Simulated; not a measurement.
# As2Cu6S8, r2SCAN +U: a self-consistent calculation at fixed positions

Program: an electronic-structure code (development build), plane waves with its own PAW datasets. The cell is strained, with displaced atoms. It was generated, and needn't be a real material.

## Input

Lengths are in Å, energies in eV and positions fractional. Keys for the starting density, mixing and convergence are left out.

```yaml
crystal:
  lattice:
    - [6.654068, -0.021567, 0.005601]
    - [-0.024805, 7.663493, 0.028817]
    - [0.005359, 0.023969, 6.310124]
  atoms:
    - { symbol: As, position: [0.810524, 0.00201, 0.00946] }
    - { symbol: As, position: [0.173442, 0.502641, 0.489796] }
    - { symbol: Cu, position: [0.15251, 0.998547, 0.490954] }
    - { symbol: Cu, position: [0.838178, 0.485482, 0.993836] }
    - { symbol: Cu, position: [0.320549, 0.245985, 0.990872] }
    - { symbol: Cu, position: [0.647305, 0.275745, 0.474189] }
    - { symbol: Cu, position: [0.674497, 0.742531, 0.492233] }
    - { symbol: Cu, position: [0.323396, 0.75522, 0.992424] }
    - { symbol: S, position: [0.82844, 0.997555, 0.358802] }
    - { symbol: S, position: [0.177314, 0.503091, 0.87978] }
    - { symbol: S, position: [0.15, 0.995486, 0.877945] }
    - { symbol: S, position: [0.835419, 0.516269, 0.37233] }
    - { symbol: S, position: [0.326907, 0.254535, 0.374215] }
    - { symbol: S, position: [0.680376, 0.230025, 0.855173] }
    - { symbol: S, position: [0.667281, 0.758721, 0.835131] }
    - { symbol: S, position: [0.319204, 0.723962, 0.358664] }
kpoints:
  mp_grid: { grid: [3, 3, 3], shift: [0.0, 0.5, 0.0] }
magnetization:
  spin_polarized: false
scf:
  occupations: { method: fermi_dirac }
  lower_state_search: "off"
hamiltonian:
  pseudopotentials: { kind: paw }
  xc: r2scan
  hubbard:
    projectors: all-electron-ortho-atomic
    sites: [{ species: Cu, l: d, u_eff: 1.78 }]
total_charge: -1
basis:
  ecutwfc: 500
```

## Result

- Free energy: -56757.3191 eV per cell, -3547.3324 eV per atom (its zero depends on the PAW datasets)
- Energy extrapolated to zero smearing: -56757.2359 eV per cell
- Valence electrons: 193
- k-points at the start of the run: 14
- Spin: not polarised

Electrons near each atom are the smooth valence density's integral over a sphere (radii in Å: As 1.40, Cu 1.40, S 1.32). The spheres may overlap, only waves up to 11 Å⁻¹ are summed, and the values aren't ionic charges.

| Atom | Electrons |
|---|---|
| As 1 | 14.30 |
| As 2 | 14.29 |
| Cu 3 | 18.48 |
| Cu 4 | 18.46 |
| Cu 5 | 18.56 |
| Cu 6 | 18.60 |
| Cu 7 | 18.85 |
| Cu 8 | 18.68 |
| S 9 | 5.47 |
| S 10 | 5.41 |
| S 11 | 5.40 |
| S 12 | 5.48 |
| S 13 | 5.46 |
| S 14 | 5.46 |
| S 15 | 5.41 |
| S 16 | 5.54 |

Eigenvalues of the Hubbard occupation matrices (for one spin):

- Cu 3 3d: 0.97 0.98 0.98 0.99 0.99
- Cu 4 3d: 0.97 0.98 0.98 0.99 0.99
- Cu 5 3d: 0.97 0.98 0.98 0.99 0.99
- Cu 6 3d: 0.97 0.98 0.98 0.99 0.99
- Cu 7 3d: 0.96 0.97 0.98 0.99 0.99
- Cu 8 3d: 0.97 0.98 0.98 0.99 0.99

Long-wave Fourier components of the smooth valence density, as its integral over the cell times exp(-iG·r), in electrons:

| h k l | d, Å | Re | Im |
|---|---|---|---|
| 0 1 0 | 7.663 | -2.72 | -0.38 |
| 1 0 0 | 6.654 | -2.48 | -0.79 |
| 0 0 1 | 6.310 | -0.14 | -3.51 |
| 1 -1 0 | 5.040 | 1.98 | -9.13 |
| 1 1 0 | 5.008 | 1.62 | -5.84 |
| 0 1 1 | 4.889 | -4.88 | -2.66 |
| 0 1 -1 | 4.853 | -1.84 | -2.78 |
| 1 0 1 | 4.583 | 3.62 | -9.23 |
| 1 0 -1 | 4.575 | -0.08 | -8.96 |
| 1 -1 -1 | 3.945 | -13.0 | 5.63 |
| 1 1 1 | 3.935 | -4.05 | -4.16 |
| 1 -1 1 | 3.931 | -14.8 | 6.17 |
| 1 1 -1 | 3.911 | -8.93 | 1.29 |
| 0 2 0 | 3.832 | -8.52 | 4.31 |

This state isn't known to be the ground state.
